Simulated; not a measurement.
# Fe3N4C6Sc3, r2SCAN: a self-consistent calculation at fixed positions

Program: an electronic-structure code (development build), plane waves with its own PAW datasets. The cell is a stack of two films. It was generated, and needn't be a real material.

## Input

Lengths are in Å, energies in eV and positions fractional. Keys for the starting density, mixing and convergence are left out.

```yaml
crystal:
  lattice:
    - [11.181079, -0.014578, 0.001498]
    - [0.484158, 3.25017, -0.006212]
    - [0.000775, -0.011169, 5.792871]
  atoms:
    - { symbol: Fe, position: [0.488912, 0.250356, 0.28684] }
    - { symbol: Fe, position: [0.039492, 0.493741, 0.064709] }
    - { symbol: "N", position: [0.365168, 0.855519, 0.332713] }
    - { symbol: "N", position: [0.876409, 0.578535, 0.289587] }
    - { symbol: "N", position: [0.12939, 0.944243, 0.234632] }
    - { symbol: "N", position: [0.634383, 0.677404, 0.200605] }
    - { symbol: C, position: [0.235696, 0.865854, 0.260831] }
    - { symbol: C, position: [0.766427, 0.627268, 0.212028] }
    - { symbol: Fe, position: [0.92855, 0.813833, 0.661527] }
    - { symbol: Sc, position: [0.785016, 0.316896, 0.86025] }
    - { symbol: Sc, position: [0.326068, 0.063319, 0.633145] }
    - { symbol: Sc, position: [0.543662, 0.431834, 0.679108] }
    - { symbol: C, position: [0.668442, 0.917686, 0.674105] }
    - { symbol: C, position: [0.790206, 0.828203, 0.522348] }
    - { symbol: C, position: [0.195319, 0.67859, 0.623071] }
    - { symbol: C, position: [0.089401, 0.692338, 0.793278] }
kpoints:
  mp_grid: { grid: [2, 6, 3], shift: [0.0, 0.0, 0.5] }
magnetization:
  spin_polarized: false
scf:
  occupations: { method: fermi_dirac }
  lower_state_search: "off"
hamiltonian:
  pseudopotentials: { kind: paw }
  xc: r2scan
basis:
  ecutwfc: 500
```

## Result

- Free energy: -22911.0453 eV per cell, -1431.9403 eV per atom (its zero depends on the PAW datasets)
- Energy extrapolated to zero smearing: -22910.8644 eV per cell
- Valence electrons: 125
- k-points at the start of the run: 20
- Spin: not polarised

Electrons near each atom are the smooth valence density's integral over a sphere (radii in Å: Fe 1.40, N 1.02, C 1.06, Sc 1.40). The spheres may overlap, only waves up to 11 Å⁻¹ are summed, and the values aren't ionic charges.

| Atom | Electrons |
|---|---|
| Fe 1 | 15.47 |
| Fe 2 | 15.75 |
| N 3 | 5.05 |
| N 4 | 5.11 |
| N 5 | 5.34 |
| N 6 | 4.81 |
| C 7 | 4.69 |
| C 8 | 4.59 |
| Fe 9 | 16.34 |
| Sc 10 | 9.82 |
| Sc 11 | 10.21 |
| Sc 12 | 9.94 |
| C 13 | 3.94 |
| C 14 | 3.96 |
| C 15 | 3.82 |
| C 16 | 3.91 |

Long-wave Fourier components of the smooth valence density, as its integral over the cell times exp(-iG·r), in electrons:

| h k l | d, Å | Re | Im |
|---|---|---|---|
| 1 0 0 | 11.061 | 5.72 | 6.86 |
| 0 0 1 | 5.793 | -9.57 | 0.55 |
| 2 0 0 | 5.531 | 16.3 | 6.31 |
| 1 0 1 | 5.133 | 7.04 | 14.3 |
| 1 0 -1 | 5.130 | 26.5 | -7.54 |
| 2 0 1 | 4.002 | -3.72 | -24.7 |
| 2 0 -1 | 3.999 | 11.1 | -7.09 |
| 3 0 0 | 3.687 | -4.95 | -1.07 |
| 0 1 0 | 3.251 | -7.71 | 7.41 |
| 1 1 0 | 3.250 | -8.79 | 14.1 |
| 3 0 1 | 3.112 | -8.41 | -9.66 |
| 3 0 -1 | 3.109 | 20.1 | -27.3 |
| 1 -1 0 | 3.002 | -5.30 | -34.0 |
| 2 1 0 | 3.001 | -15.6 | 4.87 |

This state isn't known to be the ground state.
